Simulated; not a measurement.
# BrMn2Li3F6, PBE +U: a self-consistent calculation at fixed positions

Program: an electronic-structure code (development build), plane waves with its own PAW datasets. The cell is a known structure type with other elements put in, at an estimated volume. It was generated, and needn't be a real material.

## Input

Lengths are in Å, energies in eV and positions fractional. Keys for the starting density, mixing and convergence are left out.

```yaml
crystal:
  lattice:
    - [2.67281871, 4.61745585, 0.0]
    - [2.67281871, -4.61745585, 0.0]
    - [1.80909444, 0.0, -5.2583529]
  atoms:
    - { symbol: Br, position: [0.0, 0.0, 0.0] }
    - { symbol: Mn, position: [0.6664, 0.3336, 0.0], spin: 4.5 }
    - { symbol: Mn, position: [0.3336, 0.6664, 0.0], spin: -4.5 }
    - { symbol: Li, position: [0.5, 0.5, 0.5] }
    - { symbol: Li, position: [0.8328, 0.1672, 0.5] }
    - { symbol: Li, position: [0.1672, 0.8328, 0.5] }
    - { symbol: F, position: [0.6316, 0.943, 0.2094] }
    - { symbol: F, position: [0.057, 0.3684, 0.7906] }
    - { symbol: F, position: [0.3684, 0.057, 0.7906] }
    - { symbol: F, position: [0.943, 0.6316, 0.2094] }
    - { symbol: F, position: [0.7579, 0.7579, 0.8039] }
    - { symbol: F, position: [0.2421, 0.2421, 0.1961] }
kpoints:
  mp_grid: { grid: [4, 4, 4], shift: [0.5, 0.5, 0.5] }
magnetization:
  spin_polarized: true
scf:
  occupations: { method: gaussian, width: 0.2228 }
  lower_state_search: "off"
hamiltonian:
  pseudopotentials: { kind: paw }
  xc: pbe
  hubbard:
    projectors: all-electron-ortho-atomic
    sites: [{ species: Mn, l: d, u_eff: 3.05 }]
basis:
  ecutwfc: 420
```

## Result

- Free energy: -16033.4017 eV per cell, -1336.1168 eV per atom (its zero depends on the PAW datasets)
- Energy extrapolated to zero smearing: -16033.3847 eV per cell
- Valence electrons: 88
- k-points at the start of the run: 20
- Spin: collinear
- Total spin moment of the cell: about 0.0 μB

Electrons near each atom are the smooth valence density's integral over a sphere (radii in Å: Br 1.40, Mn 1.40, Li 1.40, F 0.96). The spheres may overlap, only waves up to 11 Å⁻¹ are summed, and the values aren't ionic charges. The spin moments are the program's own, from other spheres that don't overlap.

| Atom | Electrons | Spin moment, μB |
|---|---|---|
| Br 1 | 7.40 | 0.00 |
| Mn 2 | 14.22 | 4.12 |
| Mn 3 | 14.22 | -4.12 |
| Li 4 | 2.61 | 0.00 |
| Li 5 | 2.65 | 0.00 |
| Li 6 | 2.65 | 0.00 |
| F 7 | 6.78 | 0.01 |
| F 8 | 6.78 | 0.01 |
| F 9 | 6.78 | -0.01 |
| F 10 | 6.78 | -0.01 |
| F 11 | 6.80 | 0.00 |
| F 12 | 6.80 | 0.00 |

Long-wave Fourier components of the smooth valence density, as its integral over the cell times exp(-iG·r), in electrons:

| h k l | d, Å | Re | Im |
|---|---|---|---|
| 0 0 1 | 5.258 | 34.6 | 0.00 |
| 1 -1 0 | 4.617 | -4.57 | 0.00 |
| 0 1 0 | 4.434 | -3.89 | 0.00 |
| 1 0 0 | 4.434 | -3.89 | 0.00 |
| 0 1 1 | 3.998 | -5.28 | 0.00 |
| 1 0 1 | 3.998 | -5.28 | 0.00 |
| 1 -1 1 | 3.470 | -5.73 | 0.00 |
| 1 -1 -1 | 3.470 | -5.73 | 0.00 |
| 0 1 -1 | 2.995 | -7.75 | 0.00 |
| 1 0 -1 | 2.995 | -7.75 | 0.00 |
| 1 1 1 | 2.638 | 16.2 | 0.00 |
| 0 0 2 | 2.629 | 0.72 | 0.00 |
| 1 -2 0 | 2.629 | 12.1 | 0.00 |
| 2 -1 0 | 2.629 | 12.1 | 0.00 |

This state isn't known to be the ground state.
